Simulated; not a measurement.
# Tl6Pr2, PBE +U: a self-consistent calculation at fixed positions

Program: an electronic-structure code (development build), plane waves with its own PAW datasets. The cell matches entry 1537772 of the Crystallography Open Database, at 0.974 times its volume per atom.

## Input

Lengths are in Å, energies in eV and positions fractional. Keys for the starting density, mixing and convergence are left out.

```yaml
crystal:
  lattice:
    - [4.7110957, 0.0, 4.7110957]
    - [0.0, 4.7110957, 0.0]
    - [4.7110957, 0.0, -4.7110957]
  atoms:
    - { symbol: Tl, position: [0.25, 0.5, 0.75] }
    - { symbol: Tl, position: [0.75, 0.5, 0.25] }
    - { symbol: Tl, position: [0.0, 0.0, 0.5] }
    - { symbol: Tl, position: [0.5, 0.0, 0.0] }
    - { symbol: Tl, position: [0.25, 0.5, 0.25] }
    - { symbol: Tl, position: [0.75, 0.5, 0.75] }
    - { symbol: Pr, position: [0.0, 0.0, 0.0], spin: 1.4 }
    - { symbol: Pr, position: [0.5, 0.0, 0.5], spin: -1.4 }
  symmetry: { detect: false, time_reversal: true }
kpoints:
  mp_grid: { grid: [3, 4, 3], shift: [0.0, 0.0, 0.0] }
magnetization:
  spin_polarized: true
scf:
  occupations: { method: cold, width: 0.0443 }
hamiltonian:
  pseudopotentials: { kind: paw }
  xc: pbe
  hubbard:
    projectors: all-electron-ortho-atomic
    sites: [{ species: Pr, l: f, u: 4.16, j: 0.87 }]
basis:
  ecutwfc: 420
```

## Result

- Free energy: -82535.9608 eV per cell, -10316.9951 eV per atom (its zero depends on the PAW datasets)
- Energy extrapolated to zero smearing: -82535.9601 eV per cell
- Valence electrons: 104
- k-points at the start of the run: 19
- Spin: collinear
- Total spin moment of the cell: about 0.2 μB

Electrons near each atom are the smooth valence density's integral over a sphere (radii in Å: Tl 1.40, Pr 1.40). The spheres may overlap, only waves up to 11 Å⁻¹ are summed, and the values aren't ionic charges. The spin moments are the program's own, from other spheres that don't overlap.

| Atom | Electrons | Spin moment, μB |
|---|---|---|
| Tl 1 | 11.37 | 0.00 |
| Tl 2 | 11.37 | 0.00 |
| Tl 3 | 11.36 | 0.01 |
| Tl 4 | 11.36 | 0.01 |
| Tl 5 | 11.36 | 0.01 |
| Tl 6 | 11.36 | 0.01 |
| Pr 7 | 10.52 | 2.42 |
| Pr 8 | 10.49 | -2.30 |

Long-wave Fourier components of the smooth valence density, as its integral over the cell times exp(-iG·r), in electrons:

| h k l | d, Å | Re | Im |
|---|---|---|---|
| 0 1 0 | 4.711 | -1.79 | 0.00 |
| 1 0 1 | 4.711 | -1.78 | 0.00 |
| 1 0 -1 | 4.711 | -1.77 | 0.00 |
| 0 1 1 | 3.847 | 0.02 | 0.00 |
| 0 1 -1 | 3.847 | 0.02 | 0.00 |
| 1 1 0 | 3.847 | 0.02 | 0.00 |
| 1 -1 0 | 3.847 | 0.02 | 0.00 |
| 0 0 2 | 3.331 | -2.56 | 0.00 |
| 1 1 1 | 3.331 | -2.54 | 0.00 |
| 1 1 -1 | 3.331 | -2.53 | 0.00 |
| 1 -1 1 | 3.331 | -2.54 | 0.00 |
| 1 -1 -1 | 3.331 | -2.53 | 0.00 |
| 2 0 0 | 3.331 | -2.56 | 0.00 |
| 1 0 2 | 2.980 | 0.06 | 0.00 |

A later search on this cell and these settings reached a lower state, so the state above isn't the ground state. An open f shell has many self-consistent states, and a run often ends in a higher one.
